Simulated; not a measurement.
# Zn2Cd4S8, BLYP: a self-consistent calculation at fixed positions

Program: an electronic-structure code (development build), plane waves with its own PAW datasets. The cell is a known structure type with other elements put in, at an estimated volume. It was generated, and needn't be a real material.

## Input

Lengths are in Å, energies in eV and positions fractional. Keys for the starting density, mixing and convergence are left out.

```yaml
crystal:
  lattice:
    - [0.0, 3.879942, 0.0]
    - [6.770785, -1.939971, 0.0]
    - [-0.438605, 1.939971, -11.774906]
  atoms:
    - { symbol: Zn, position: [0.0, 0.0, 0.0] }
    - { symbol: Zn, position: [0.0, 0.5, 0.5] }
    - { symbol: Cd, position: [0.226, 0.0841, 0.6321] }
    - { symbol: Cd, position: [0.774, 0.9159, 0.3679] }
    - { symbol: Cd, position: [0.3499, 0.5619, 0.8621] }
    - { symbol: Cd, position: [0.6501, 0.4381, 0.1379] }
    - { symbol: S, position: [0.6859, 0.307, 0.9352] }
    - { symbol: S, position: [0.3141, 0.693, 0.0648] }
    - { symbol: S, position: [0.9991, 0.8281, 0.8299] }
    - { symbol: S, position: [0.0009, 0.1719, 0.1701] }
    - { symbol: S, position: [0.6244, 0.8208, 0.572] }
    - { symbol: S, position: [0.3756, 0.1792, 0.428] }
    - { symbol: S, position: [0.8432, 0.3621, 0.6757] }
    - { symbol: S, position: [0.1568, 0.6379, 0.3243] }
kpoints:
  mp_grid: { grid: [5, 3, 2], shift: [0.5, 0.5, 0.0] }
magnetization:
  spin_polarized: false
scf:
  occupations: { method: fermi_dirac }
  lower_state_search: "off"
hamiltonian:
  pseudopotentials: { kind: paw }
  xc: blyp
basis:
  ecutwfc: 420
```

## Result

- Free energy: -46992.2721 eV per cell, -3356.5909 eV per atom (its zero depends on the PAW datasets)
- Energy extrapolated to zero smearing: -46992.0457 eV per cell
- Valence electrons: 152
- k-points at the start of the run: 16
- Spin: not polarised

Electrons near each atom are the smooth valence density's integral over a sphere (radii in Å: Zn 1.40, Cd 1.40, S 1.32). The spheres may overlap, only waves up to 11 Å⁻¹ are summed, and the values aren't ionic charges.

| Atom | Electrons |
|---|---|
| Zn 1 | 11.19 |
| Zn 2 | 11.13 |
| Cd 3 | 18.68 |
| Cd 4 | 18.68 |
| Cd 5 | 18.64 |
| Cd 6 | 18.64 |
| S 7 | 5.18 |
| S 8 | 5.18 |
| S 9 | 5.22 |
| S 10 | 5.22 |
| S 11 | 5.19 |
| S 12 | 5.19 |
| S 13 | 5.20 |
| S 14 | 5.20 |

Long-wave Fourier components of the smooth valence density, as its integral over the cell times exp(-iG·r), in electrons:

| h k l | d, Å | Re | Im |
|---|---|---|---|
| 0 0 1 | 11.775 | -0.50 | 0.00 |
| 0 1 0 | 6.766 | -3.19 | 0.00 |
| 0 1 -1 | 5.963 | -24.2 | 0.00 |
| 0 0 2 | 5.888 | 14.2 | 0.00 |
| 0 1 1 | 5.774 | -20.5 | 0.00 |
| 0 1 -2 | 4.526 | 32.2 | 0.00 |
| 0 1 2 | 4.362 | -24.5 | 0.00 |
| 0 0 3 | 3.925 | -0.97 | 0.00 |
| 1 0 0 | 3.690 | 8.43 | 0.00 |
| 1 -1 1 | 3.690 | 8.43 | 0.00 |
| 1 0 1 | 3.678 | 19.7 | 0.00 |
| 1 -1 0 | 3.678 | 19.7 | 0.00 |
| 0 1 -3 | 3.451 | 49.6 | 0.00 |
| 0 2 0 | 3.383 | 39.3 | 0.00 |

This state isn't known to be the ground state.
